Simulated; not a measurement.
# IrAu2, r2SCAN: a self-consistent calculation at fixed positions

Program: an electronic-structure code (development build), plane waves with its own PAW datasets. The cell is a known structure type with other elements put in, at an estimated volume. It was generated, and needn't be a real material.

## Input

Lengths are in Å, energies in eV and positions fractional. Keys for the starting density, mixing and convergence are left out.

```yaml
crystal:
  lattice:
    - [0.0, 3.463878, 0.0]
    - [3.463878, 0.0, 0.0]
    - [1.731939, 1.731939, -4.206138]
  atoms:
    - { symbol: Ir, position: [0.0, 0.0, 0.0] }
    - { symbol: Au, position: [0.33, 0.33, 0.34] }
    - { symbol: Au, position: [0.67, 0.67, 0.66] }
kpoints:
  mp_grid: { grid: [6, 6, 4], shift: [0.0, 0.0, 0.5] }
magnetization:
  spin_polarized: false
scf:
  occupations: { method: fermi_dirac }
  lower_state_search: "off"
hamiltonian:
  pseudopotentials: { kind: paw }
  xc: r2scan
basis:
  ecutwfc: 500
```

## Result

- Free energy: -38274.1442 eV per cell, -12758.0481 eV per atom (its zero depends on the PAW datasets)
- Energy extrapolated to zero smearing: -38274.0801 eV per cell
- Valence electrons: 55
- k-points at the start of the run: 42
- Spin: not polarised

Electrons near each atom are the smooth valence density's integral over a sphere (radii in Å: Ir 1.40, Au 1.40). The spheres may overlap, only waves up to 11 Å⁻¹ are summed, and the values aren't ionic charges.

| Atom | Electrons |
|---|---|
| Ir 1 | 15.80 |
| Au 2 | 17.96 |
| Au 3 | 17.96 |

Long-wave Fourier components of the smooth valence density, as its integral over the cell times exp(-iG·r), in electrons:

| h k l | d, Å | Re | Im |
|---|---|---|---|
| 0 0 1 | 4.206 | -2.91 | 0.00 |
| 0 1 0 | 3.203 | -1.33 | 0.00 |
| 0 1 1 | 3.203 | -1.33 | 0.00 |
| 1 0 0 | 3.203 | -1.33 | 0.00 |
| 1 0 1 | 3.203 | -1.33 | 0.00 |
| 1 1 1 | 2.449 | 26.8 | 0.00 |
| 1 -1 0 | 2.449 | 26.8 | 0.00 |
| 0 1 2 | 2.179 | 22.8 | 0.00 |
| 0 1 -1 | 2.179 | 22.8 | 0.00 |
| 1 0 2 | 2.179 | 22.8 | 0.00 |
| 1 0 -1 | 2.179 | 22.8 | 0.00 |
| 1 1 0 | 2.117 | -2.01 | 0.00 |
| 1 1 2 | 2.117 | -2.00 | 0.00 |
| 1 -1 1 | 2.117 | -2.01 | 0.00 |

This state isn't known to be the ground state.
